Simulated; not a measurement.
# TbO6Ba2Nb, PBE +U: a self-consistent calculation at fixed positions

Program: an electronic-structure code (development build), plane waves with its own PAW datasets. The cell is a known structure type with other elements put in, at an estimated volume. It was generated, and needn't be a real material.

## Input

Lengths are in Å, energies in eV and positions fractional. Keys for the starting density, mixing and convergence are left out.

```yaml
crystal:
  lattice:
    - [0.0, 4.17311909, 4.17311909]
    - [4.17311909, 0.0, 4.17311909]
    - [4.17311909, 4.17311909, 0.0]
  atoms:
    - { symbol: Tb, position: [0.0, 0.0, 0.0] }
    - { symbol: O, position: [0.7335, 0.2665, 0.2665] }
    - { symbol: O, position: [0.2665, 0.7335, 0.2665] }
    - { symbol: O, position: [0.2665, 0.7335, 0.7335] }
    - { symbol: O, position: [0.7335, 0.2665, 0.7335] }
    - { symbol: O, position: [0.2665, 0.2665, 0.7335] }
    - { symbol: O, position: [0.7335, 0.7335, 0.2665] }
    - { symbol: Ba, position: [0.25, 0.25, 0.25] }
    - { symbol: Ba, position: [0.75, 0.75, 0.75] }
    - { symbol: Nb, position: [0.5, 0.5, 0.5] }
kpoints:
  mp_grid: { grid: [4, 4, 4], shift: [0.0, 0.0, 0.0] }
magnetization:
  spin_polarized: true
scf:
  occupations: { method: fermi_dirac }
hamiltonian:
  pseudopotentials: { kind: paw }
  xc: pbe
  hubbard:
    projectors: all-electron-ortho-atomic
    sites: [{ species: Tb, l: f, u_eff: 2.29 }]
    double_counting: amf
basis:
  ecutwfc: 420
```

## Result

- Free energy: -29816.0538 eV per cell, -2981.6054 eV per atom (its zero depends on the PAW datasets)
- Energy extrapolated to zero smearing: -29816.0538 eV per cell
- Valence electrons: 88
- k-points at the start of the run: 36 (the crystal's symmetry wasn't imposed)
- Spin: collinear
- Total spin moment of the cell: about 6.0 μB

Electrons near each atom are the smooth valence density's integral over a sphere (radii in Å: Tb 1.40, O 0.95, Ba 1.40, Nb 1.40). The spheres may overlap, only waves up to 11 Å⁻¹ are summed, and the values aren't ionic charges. The spin moments are the program's own, from other spheres that don't overlap.

| Atom | Electrons | Spin moment, μB |
|---|---|---|
| Tb 1 | 17.12 | 5.79 |
| O 2 | 5.76 | 0.01 |
| O 3 | 5.76 | 0.01 |
| O 4 | 5.76 | 0.01 |
| O 5 | 5.76 | 0.01 |
| O 6 | 5.76 | 0.01 |
| O 7 | 5.76 | 0.01 |
| Ba 8 | 7.38 | 0.00 |
| Ba 9 | 7.38 | 0.00 |
| Nb 10 | 12.43 | 0.01 |

Eigenvalues of the Hubbard occupation matrices (spin up; spin down):

- Tb 1 4f: 1.00 1.00 1.00 1.00 1.00 1.00 1.00; 0.01 0.01 0.01 0.04 0.04 0.04 1.00

Long-wave Fourier components of the smooth valence density, as its integral over the cell times exp(-iG·r), in electrons:

| h k l | d, Å | Re | Im |
|---|---|---|---|
| 0 0 1 | 4.819 | 2.12 | 0.00 |
| 0 1 0 | 4.819 | 2.12 | 0.00 |
| 1 0 0 | 4.819 | 2.12 | 0.00 |
| 1 1 1 | 4.819 | 2.12 | 0.00 |
| 0 1 1 | 4.173 | 22.9 | 0.00 |
| 1 0 1 | 4.173 | 22.9 | 0.00 |
| 1 1 0 | 4.173 | 22.9 | 0.00 |
| 0 1 -1 | 2.951 | 16.0 | 0.00 |
| 1 0 -1 | 2.951 | 16.0 | 0.00 |
| 1 1 2 | 2.951 | 16.0 | 0.00 |
| 1 -1 0 | 2.951 | 16.0 | 0.00 |
| 1 2 1 | 2.951 | 16.0 | 0.00 |
| 2 1 1 | 2.951 | 16.0 | 0.00 |
| 0 1 2 | 2.517 | 5.37 | 0.00 |

This state isn't known to be the ground state. An open f shell has many self-consistent states, and a run often ends in a higher one.
